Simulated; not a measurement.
# Al2K2O4, PBE: a self-consistent calculation at fixed positions

Program: an electronic-structure code (development build), plane waves with its own PAW datasets. The cell is strained, with displaced atoms. It was generated, and needn't be a real material.

## Input

Lengths are in Å, energies in eV and positions fractional. Keys for the starting density, mixing and convergence are left out.

```yaml
crystal:
  lattice:
    - [0.00532, 3.808562, 3.809669]
    - [3.804234, 0.002742, 3.812247]
    - [3.743203, 3.75011, 0.063773]
  atoms:
    - { symbol: Al, position: [0.128143, 0.123812, 0.112925] }
    - { symbol: Al, position: [0.872695, 0.856425, 0.892334] }
    - { symbol: K, position: [0.375973, 0.382153, 0.375876] }
    - { symbol: K, position: [0.610092, 0.625856, 0.627038] }
    - { symbol: O, position: [0.999725, 0.992355, 0.00652] }
    - { symbol: O, position: [0.503858, 0.991618, 0.997284] }
    - { symbol: O, position: [0.99735, 0.000227, 0.510545] }
    - { symbol: O, position: [0.005202, 0.514434, 0.994036] }
kpoints:
  mp_grid: { grid: [4, 4, 4], shift: [0.5, 0.0, 0.5] }
magnetization:
  spin_polarized: false
scf:
  occupations: { method: fermi_dirac }
  lower_state_search: "off"
hamiltonian:
  pseudopotentials: { kind: paw }
  xc: pbe
basis:
  ecutwfc: 420
```

## Result

- Free energy: -6427.9438 eV per cell, -803.4930 eV per atom (its zero depends on the PAW datasets)
- Energy extrapolated to zero smearing: -6427.9438 eV per cell
- Valence electrons: 48
- k-points at the start of the run: 32
- Spin: not polarised

Electrons near each atom are the smooth valence density's integral over a sphere (radii in Å: Al 1.40, K 1.40, O 0.95). The spheres may overlap, only waves up to 11 Å⁻¹ are summed, and the values aren't ionic charges.

| Atom | Electrons |
|---|---|
| Al 1 | 5.89 |
| Al 2 | 7.09 |
| K 3 | 7.84 |
| K 4 | 7.84 |
| O 5 | 5.95 |
| O 6 | 5.95 |
| O 7 | 5.91 |
| O 8 | 5.99 |

Long-wave Fourier components of the smooth valence density, as the integral over the cell of the density times exp(-iG·r), in electrons:

| h k l | d, Å | Re | Im |
|---|---|---|---|
| 1 1 1 | 4.387 | -4.12 | 0.57 |
| 0 1 0 | 4.383 | 3.30 | 1.40 |
| 1 0 0 | 4.379 | 3.08 | -0.37 |
| 0 0 1 | 4.290 | 3.65 | 0.49 |
| 1 1 0 | 3.778 | 0.78 | 0.85 |
| 1 0 1 | 3.777 | 0.67 | 0.13 |
| 0 1 1 | 3.770 | 0.24 | 1.04 |
| 2 1 1 | 2.693 | -9.47 | 0.28 |
| 1 2 1 | 2.693 | -9.55 | -0.67 |
| 1 -1 0 | 2.689 | 9.50 | 0.52 |
| 0 1 -1 | 2.650 | 9.39 | 0.72 |
| 1 1 2 | 2.649 | -9.39 | -0.72 |
| 1 0 -1 | 2.645 | 9.35 | 0.18 |
| 2 2 1 | 2.296 | 13.2 | -0.03 |

This state isn't known to be the ground state.
